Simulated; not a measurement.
# Ga4Pt4Mn4, PBE: a self-consistent calculation at fixed positions

Program: an electronic-structure code (development build), plane waves with its own PAW datasets. The cell is disordered. It was generated, and needn't be a real material.

## Input

Lengths are in Å, energies in eV and positions fractional. Keys for the starting density, mixing and convergence are left out.

```yaml
crystal:
  lattice:
    - [4.554205, -0.872523, 0.840551]
    - [1.140436, 6.071486, 0.591356]
    - [-1.249958, 0.257492, 6.360521]
  atoms:
    - { symbol: Ga, position: [0.562852, 0.792409, 0.091492] }
    - { symbol: Ga, position: [0.693444, 0.201973, 0.168608] }
    - { symbol: Ga, position: [0.277496, 0.647185, 0.622251] }
    - { symbol: Ga, position: [0.379599, 0.412221, 0.359553] }
    - { symbol: Pt, position: [0.1953, 0.305799, 0.84657] }
    - { symbol: Pt, position: [0.437004, 0.008001, 0.463069] }
    - { symbol: Pt, position: [0.648529, 0.09004, 0.814447] }
    - { symbol: Pt, position: [0.891496, 0.801253, 0.392579] }
    - { symbol: Mn, position: [0.775729, 0.560095, 0.731544] }
    - { symbol: Mn, position: [0.124505, 0.890789, 0.884377] }
    - { symbol: Mn, position: [0.981958, 0.539569, 0.112766] }
    - { symbol: Mn, position: [0.960634, 0.206409, 0.503351] }
kpoints:
  mp_grid: { grid: [4, 3, 3], shift: [0.0, 0.0, 0.0] }
magnetization:
  spin_polarized: false
scf:
  occupations: { method: fermi_dirac }
  lower_state_search: "off"
hamiltonian:
  pseudopotentials: { kind: paw }
  xc: pbe
basis:
  ecutwfc: 420
```

## Result

- Free energy: -80815.2478 eV per cell, -6734.6040 eV per atom (its zero depends on the PAW datasets)
- Energy extrapolated to zero smearing: -80814.9223 eV per cell
- Valence electrons: 184
- k-points at the start of the run: 19
- Spin: not polarised

Electrons near each atom are the smooth valence density's integral over a sphere (radii in Å: Ga 1.40, Pt 1.40, Mn 1.40). The spheres may overlap, only waves up to 11 Å⁻¹ are summed, and the values aren't ionic charges.

| Atom | Electrons |
|---|---|
| Ga 1 | 12.28 |
| Ga 2 | 12.38 |
| Ga 3 | 12.60 |
| Ga 4 | 12.25 |
| Pt 5 | 17.10 |
| Pt 6 | 17.24 |
| Pt 7 | 17.23 |
| Pt 8 | 17.11 |
| Mn 9 | 14.41 |
| Mn 10 | 14.46 |
| Mn 11 | 14.59 |
| Mn 12 | 14.58 |

Long-wave Fourier components of the smooth valence density, as the integral over the cell of the density times exp(-iG·r), in electrons:

| h k l | d, Å | Re | Im |
|---|---|---|---|
| 0 0 1 | 6.455 | -7.56 | 10.6 |
| 0 1 0 | 6.176 | 6.63 | -1.89 |
| 1 0 0 | 4.711 | 6.51 | 5.82 |
| 0 1 1 | 4.696 | -0.01 | 2.46 |
| 0 1 -1 | 4.261 | -9.30 | -1.31 |
| 1 0 -1 | 3.842 | -8.14 | 0.14 |
| 1 1 0 | 3.774 | -17.3 | 13.5 |
| 1 0 1 | 3.770 | 14.2 | 11.4 |
| 1 -1 0 | 3.718 | -15.6 | 3.76 |
| 1 -1 -1 | 3.331 | -10.3 | -2.78 |
| 1 1 1 | 3.321 | 4.54 | 2.61 |
| 0 0 2 | 3.228 | 1.57 | 15.9 |
| 1 1 -1 | 3.198 | -17.9 | -5.66 |
| 1 -1 1 | 3.123 | -7.39 | -4.38 |

This state isn't known to be the ground state. Spin polarisation was switched off, and a magnetic state may lie much lower.
